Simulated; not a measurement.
# Si2Ir4, r2SCAN: a self-consistent calculation at fixed positions

Program: an electronic-structure code (development build), plane waves with its own PAW datasets. The cell is a known structure type with other elements put in, at an estimated volume. It was generated, and needn't be a real material.

## Input

Lengths are in Å, energies in eV and positions fractional. Keys for the starting density, mixing and convergence are left out.

```yaml
crystal:
  lattice:
    - [0.0, 3.409125, 3.409125]
    - [3.409125, 0.0, 3.409125]
    - [3.409125, 3.409125, 0.0]
  atoms:
    - { symbol: Si, position: [0.0, 0.0, 0.0] }
    - { symbol: Si, position: [0.25, 0.25, 0.25] }
    - { symbol: Ir, position: [0.625, 0.625, 0.625] }
    - { symbol: Ir, position: [0.125, 0.625, 0.625] }
    - { symbol: Ir, position: [0.625, 0.625, 0.125] }
    - { symbol: Ir, position: [0.625, 0.125, 0.625] }
kpoints:
  mp_grid: { grid: [5, 5, 5], shift: [0.0, 0.0, 0.0] }
magnetization:
  spin_polarized: false
scf:
  occupations: { method: methfessel_paxton, width: 0.0175 }
  lower_state_search: "off"
hamiltonian:
  pseudopotentials: { kind: paw }
  xc: r2scan
basis:
  ecutwfc: 500
```

## Result

- Free energy: -49065.6976 eV per cell, -8177.6163 eV per atom (its zero depends on the PAW datasets)
- Energy extrapolated to zero smearing: -49065.6974 eV per cell
- Valence electrons: 76
- k-points at the start of the run: 10
- Spin: not polarised

Electrons near each atom are the smooth valence density's integral over a sphere (radii in Å: Si 1.40, Ir 1.40). The spheres may overlap, only waves up to 11 Å⁻¹ are summed, and the values aren't ionic charges.

| Atom | Electrons |
|---|---|
| Si 1 | 3.30 |
| Si 2 | 3.30 |
| Ir 3 | 17.01 |
| Ir 4 | 17.01 |
| Ir 5 | 17.01 |
| Ir 6 | 17.01 |

Long-wave Fourier components of the smooth valence density, as the integral over the cell of the density times exp(-iG·r), in electrons:

| h k l | d, Å | Re | Im |
|---|---|---|---|
| 0 0 1 | 3.937 | -15.6 | 15.6 |
| 0 1 0 | 3.937 | -15.6 | 15.6 |
| 1 0 0 | 3.937 | -15.6 | 15.6 |
| 1 1 1 | 3.937 | -15.6 | -15.6 |
| 0 1 -1 | 2.411 | 0.66 | 0.00 |
| 1 0 -1 | 2.411 | 0.66 | 0.00 |
| 1 1 2 | 2.411 | 0.66 | 0.00 |
| 1 2 1 | 2.411 | 0.66 | 0.00 |
| 1 -1 0 | 2.411 | 0.66 | 0.00 |
| 2 1 1 | 2.411 | 0.66 | 0.00 |
| 0 1 2 | 2.056 | 8.55 | 8.55 |
| 0 2 1 | 2.056 | 8.55 | 8.55 |
| 1 0 2 | 2.056 | 8.55 | 8.55 |
| 1 1 -1 | 2.056 | 8.55 | -8.55 |

This state isn't known to be the ground state.
